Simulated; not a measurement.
# Ge4Gd2Ru4, PBE +U: a self-consistent calculation at fixed positions

Program: an electronic-structure code (development build), plane waves with its own PAW datasets. The cell is a known structure type with other elements put in, at an estimated volume. It was generated, and needn't be a real material.

## Input

Lengths are in Å, energies in eV and positions fractional. Keys for the starting density, mixing and convergence are left out.

```yaml
crystal:
  lattice:
    - [4.28262435, 4.28262435, 0.0]
    - [-4.28262435, 4.28262435, 0.0]
    - [2.14131218, 2.14131218, -4.9927128]
  atoms:
    - { symbol: Ge, position: [0.375, 0.0, 0.25] }
    - { symbol: Ge, position: [0.875, 0.5, 0.25] }
    - { symbol: Ge, position: [0.125, 0.5, 0.75] }
    - { symbol: Ge, position: [0.625, 0.0, 0.75] }
    - { symbol: Gd, position: [0.0, 0.0, 0.0] }
    - { symbol: Gd, position: [0.5, 0.5, 0.0] }
    - { symbol: Ru, position: [0.0, 0.75, 0.5] }
    - { symbol: Ru, position: [0.5, 0.25, 0.5] }
    - { symbol: Ru, position: [0.0, 0.25, 0.5] }
    - { symbol: Ru, position: [0.5, 0.75, 0.5] }
kpoints:
  mp_grid: { grid: [4, 3, 4], shift: [0.0, 0.0, 0.0] }
magnetization:
  spin_polarized: true
scf:
  occupations: { method: tetrahedron }
hamiltonian:
  pseudopotentials: { kind: paw }
  xc: pbe
  hubbard:
    projectors: all-electron-ortho-atomic
    sites:
      - { species: Gd, l: f, u_eff: 4.86 }
      - { species: Ru, l: d, u_eff: 1.66 }
basis:
  ecutwfc: 420
```

## Result

- Free energy: -59358.9838 eV per cell, -5935.8984 eV per atom (its zero depends on the PAW datasets)
- Valence electrons: 156
- k-points at the start of the run: 14
- Spin: collinear
- Total spin moment of the cell: about 14.5 μB

Electrons near each atom are the smooth valence density's integral over a sphere (radii in Å: Ge 1.40, Gd 1.40, Ru 1.40). The spheres may overlap, only waves up to 11 Å⁻¹ are summed, and the values aren't ionic charges. The spin moments are the program's own, from other spheres that don't overlap.

| Atom | Electrons | Spin moment, μB |
|---|---|---|
| Ge 1 | 13.41 | 0.00 |
| Ge 2 | 13.41 | 0.00 |
| Ge 3 | 13.41 | 0.00 |
| Ge 4 | 13.41 | 0.00 |
| Gd 5 | 15.57 | 7.12 |
| Gd 6 | 15.57 | 7.12 |
| Ru 7 | 15.33 | -0.02 |
| Ru 8 | 15.33 | -0.02 |
| Ru 9 | 15.33 | -0.02 |
| Ru 10 | 15.33 | -0.02 |

Long-wave Fourier components of the smooth valence density, as its integral over the cell times exp(-iG·r), in electrons:

| h k l | d, Å | Re | Im |
|---|---|---|---|
| 0 0 1 | 4.993 | -24.7 | 0.00 |
| 1 1 1 | 3.936 | -6.01 | 0.00 |
| 1 1 0 | 3.936 | -6.01 | 0.00 |
| 1 -1 1 | 3.936 | -6.01 | 0.00 |
| 1 -1 0 | 3.936 | -6.01 | 0.00 |
| 0 2 0 | 3.028 | 20.6 | 0.00 |
| 2 0 1 | 3.028 | 20.6 | 0.00 |
| 1 1 2 | 2.628 | 43.4 | 0.00 |
| 1 1 -1 | 2.628 | 43.4 | 0.00 |
| 1 -1 2 | 2.628 | 43.4 | 0.00 |
| 1 -1 -1 | 2.628 | 43.4 | 0.00 |
| 0 2 1 | 2.589 | 51.2 | 0.00 |
| 0 2 -1 | 2.589 | 51.2 | 0.00 |
| 2 0 2 | 2.589 | 51.2 | 0.00 |

This state isn't known to be the ground state.
